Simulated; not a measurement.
# Au3ISe2, PBE: a self-consistent calculation at fixed positions

Program: an electronic-structure code (development build), plane waves with its own PAW datasets. The cell is a known structure type with other elements put in, at an estimated volume. It was generated, and needn't be a real material.

## Input

Lengths are in Å, energies in eV and positions fractional. Keys for the starting density, mixing and convergence are left out.

```yaml
crystal:
  lattice:
    - [6.118855, 0.0, 0.0]
    - [-3.059428, 5.299087, 0.0]
    - [0.0, 0.0, 5.229859]
  atoms:
    - { symbol: Au, position: [0.5, 0.0, 0.0] }
    - { symbol: Au, position: [0.0, 0.5, 0.0] }
    - { symbol: Au, position: [0.5, 0.5, 0.0] }
    - { symbol: I, position: [0.0, 0.0, 0.5] }
    - { symbol: Se, position: [0.6667, 0.3333, 0.325] }
    - { symbol: Se, position: [0.3333, 0.6667, 0.675] }
kpoints:
  mp_grid: { grid: [4, 4, 4], shift: [0.0, 0.0, 0.0] }
magnetization:
  spin_polarized: false
scf:
  occupations: { method: fermi_dirac, width: 0.0147 }
  lower_state_search: "off"
hamiltonian:
  pseudopotentials: { kind: paw }
  xc: pbe
basis:
  ecutwfc: 420
```

## Result

- Free energy: -57898.0408 eV per cell, -9649.6735 eV per atom (its zero depends on the PAW datasets)
- Energy extrapolated to zero smearing: -57898.0383 eV per cell
- Valence electrons: 106
- k-points at the start of the run: 24
- Spin: not polarised

Electrons near each atom are the smooth valence density's integral over a sphere (radii in Å: Au 1.40, I 1.40, Se 1.40). The spheres may overlap, only waves up to 11 Å⁻¹ are summed, and the values aren't ionic charges.

| Atom | Electrons |
|---|---|
| Au 1 | 17.82 |
| Au 2 | 17.82 |
| Au 3 | 17.82 |
| I 4 | 14.97 |
| Se 5 | 15.10 |
| Se 6 | 15.10 |

Long-wave Fourier components of the smooth valence density, as its integral over the cell times exp(-iG·r), in electrons:

| h k l | d, Å | Re | Im |
|---|---|---|---|
| 0 1 0 | 5.299 | -15.7 | 0.00 |
| 1 0 0 | 5.299 | -15.7 | 0.00 |
| 1 -1 0 | 5.299 | -15.8 | 0.00 |
| 0 0 1 | 5.230 | 21.4 | 0.00 |
| 0 1 1 | 3.722 | -38.8 | 0.00 |
| 0 1 -1 | 3.722 | -1.17 | 0.00 |
| 1 0 1 | 3.722 | -1.17 | 0.00 |
| 1 0 -1 | 3.722 | -38.8 | 0.00 |
| 1 -1 1 | 3.722 | -38.8 | 0.00 |
| 1 -1 -1 | 3.722 | -1.17 | 0.00 |
| 1 1 0 | 3.059 | 20.3 | 0.00 |
| 1 -2 0 | 3.059 | 20.3 | 0.00 |
| 2 -1 0 | 3.059 | 20.3 | 0.00 |
| 0 2 0 | 2.650 | 30.2 | 0.00 |

This state isn't known to be the ground state.
